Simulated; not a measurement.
# LaBi, r2SCAN: a self-consistent calculation at fixed positions

Program: an electronic-structure code (development build), plane waves with its own PAW datasets. The cell is a slab in vacuum. It was generated, and needn't be a real material.

## Input

Lengths are in Å, energies in eV and positions fractional. Keys for the starting density, mixing and convergence are left out.

```yaml
crystal:
  lattice:
    - [4.873345, 0.0, 0.0]
    - [2.359949, -4.114999, 0.0]
    - [0.0, 0.0, 18.7169693]
  atoms:
    - { symbol: La, position: [0.166479, 0.370306, 0.54586665] }
    - { symbol: Bi, position: [0.547111, 0.639073, 0.45413335] }
kpoints:
  mp_grid: { grid: [4, 5, 1], shift: [0.5, 0.5, 0.0] }
magnetization:
  spin_polarized: false
scf:
  occupations: { method: fermi_dirac }
  lower_state_search: "off"
hamiltonian:
  pseudopotentials: { kind: paw }
  xc: r2scan
efield:
  axis: 3
  dipole_correction: true
basis:
  ecutwfc: 500
```

## Result

- Free energy: -18675.3921 eV per cell, -9337.6961 eV per atom (its zero depends on the PAW datasets)
- Energy extrapolated to zero smearing: -18675.3749 eV per cell
- Valence electrons: 26
- k-points at the start of the run: 10
- Spin: not polarised

Electrons near each atom are the smooth valence density's integral over a sphere (radii in Å: La 1.40, Bi 1.40). The spheres may overlap, only waves up to 11 Å⁻¹ are summed, and the values aren't ionic charges.

| Atom | Electrons |
|---|---|
| La 1 | 8.13 |
| Bi 2 | 12.89 |

Long-wave Fourier components of the smooth valence density, as its integral over the cell times exp(-iG·r), in electrons:

| h k l | d, Å | Re | Im |
|---|---|---|---|
| 0 0 1 | 18.717 | -24.3 | -1.26 |
| 0 0 2 | 9.358 | 19.9 | 2.46 |
| 0 0 3 | 6.239 | -13.9 | -3.42 |
| 0 0 4 | 4.679 | 7.63 | 3.97 |
| 1 0 0 | 4.228 | -7.21 | -2.15 |
| 1 1 0 | 4.159 | -1.70 | -8.39 |
| 1 0 1 | 4.124 | 9.11 | 5.58 |
| 1 0 -1 | 4.124 | 4.53 | -1.57 |
| 0 1 0 | 4.115 | -10.8 | 3.73 |
| 1 1 1 | 4.060 | -1.41 | 5.20 |
| 1 1 -1 | 4.060 | 4.57 | 10.6 |
| 0 1 1 | 4.019 | 13.6 | -2.85 |
| 0 1 -1 | 4.019 | 6.82 | -4.24 |
| 1 0 2 | 3.853 | -9.87 | -8.12 |

This state isn't known to be the ground state.
